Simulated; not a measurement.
# Na2As4In2K4, r2SCAN: a self-consistent calculation at fixed positions

Program: an electronic-structure code (development build), plane waves with its own PAW datasets. The cell is strained, with displaced atoms. It was generated, and needn't be a real material.

## Input

Lengths are in Å, energies in eV and positions fractional. Keys for the starting density, mixing and convergence are left out.

```yaml
crystal:
  lattice:
    - [-0.096526, -0.102107, 6.881928]
    - [6.571752, 0.035811, -0.096355]
    - [3.374568, 7.617779, -3.604212]
  atoms:
    - { symbol: Na, position: [0.248618, 0.003605, 0.992108] }
    - { symbol: Na, position: [0.755896, 0.997031, 0.999002] }
    - { symbol: As, position: [0.601577, 0.617169, 0.20244] }
    - { symbol: As, position: [0.404977, 0.383261, 0.799615] }
    - { symbol: As, position: [0.907545, 0.81842, 0.795593] }
    - { symbol: As, position: [0.102632, 0.181799, 0.199303] }
    - { symbol: In, position: [0.75778, 0.489572, 0.002525] }
    - { symbol: In, position: [0.252645, 0.494524, 0.001572] }
    - { symbol: K, position: [0.829679, 0.413421, 0.65059] }
    - { symbol: K, position: [0.181323, 0.581714, 0.359364] }
    - { symbol: K, position: [0.6783, 0.066967, 0.35103] }
    - { symbol: K, position: [0.329928, 0.925413, 0.659761] }
kpoints:
  mp_grid: { grid: [3, 3, 3], shift: [0.5, 0.5, 0.0] }
magnetization:
  spin_polarized: false
scf:
  occupations: { method: gaussian, width: 0.0548 }
  lower_state_search: "off"
hamiltonian:
  pseudopotentials: { kind: paw }
  xc: r2scan
basis:
  ecutwfc: 500
```

## Result

- Free energy: -39836.8171 eV per cell, -3319.7348 eV per atom (its zero depends on the PAW datasets)
- Energy extrapolated to zero smearing: -39836.8171 eV per cell
- Valence electrons: 140
- k-points at the start of the run: 14
- Spin: not polarised

Electrons near each atom are the smooth valence density's integral over a sphere (radii in Å: Na 1.40, As 1.40, In 1.40, K 1.40). The spheres may overlap, only waves up to 11 Å⁻¹ are summed, and the values aren't ionic charges.

| Atom | Electrons |
|---|---|
| Na 1 | 8.35 |
| Na 2 | 8.34 |
| As 3 | 14.08 |
| As 4 | 14.11 |
| As 5 | 14.09 |
| As 6 | 14.12 |
| In 7 | 11.49 |
| In 8 | 11.50 |
| K 9 | 7.84 |
| K 10 | 7.84 |
| K 11 | 7.84 |
| K 12 | 7.84 |

Long-wave Fourier components of the smooth valence density, as the integral over the cell of the density times exp(-iG·r), in electrons:

| h k l | d, Å | Re | Im |
|---|---|---|---|
| 0 0 1 | 7.546 | 38.5 | 0.86 |
| 1 0 -1 | 6.330 | -0.46 | -0.84 |
| 1 0 0 | 6.189 | 0.65 | -0.31 |
| 0 1 1 | 6.046 | -13.9 | -0.87 |
| 0 1 0 | 6.001 | -14.1 | -0.96 |
| 1 -1 -1 | 4.819 | -0.75 | 0.22 |
| 1 1 0 | 4.684 | 1.29 | 0.02 |
| 1 0 -2 | 4.119 | -0.17 | 0.68 |
| 1 -1 -2 | 4.115 | -25.8 | 2.01 |
| 0 1 2 | 4.014 | -2.74 | -0.53 |
| 1 -1 0 | 4.010 | 24.2 | -0.06 |
| 1 0 1 | 4.004 | 1.22 | -0.03 |
| 1 1 -1 | 4.003 | 24.4 | -1.83 |
| 0 1 -1 | 3.975 | -0.72 | -2.14 |

This state isn't known to be the ground state.
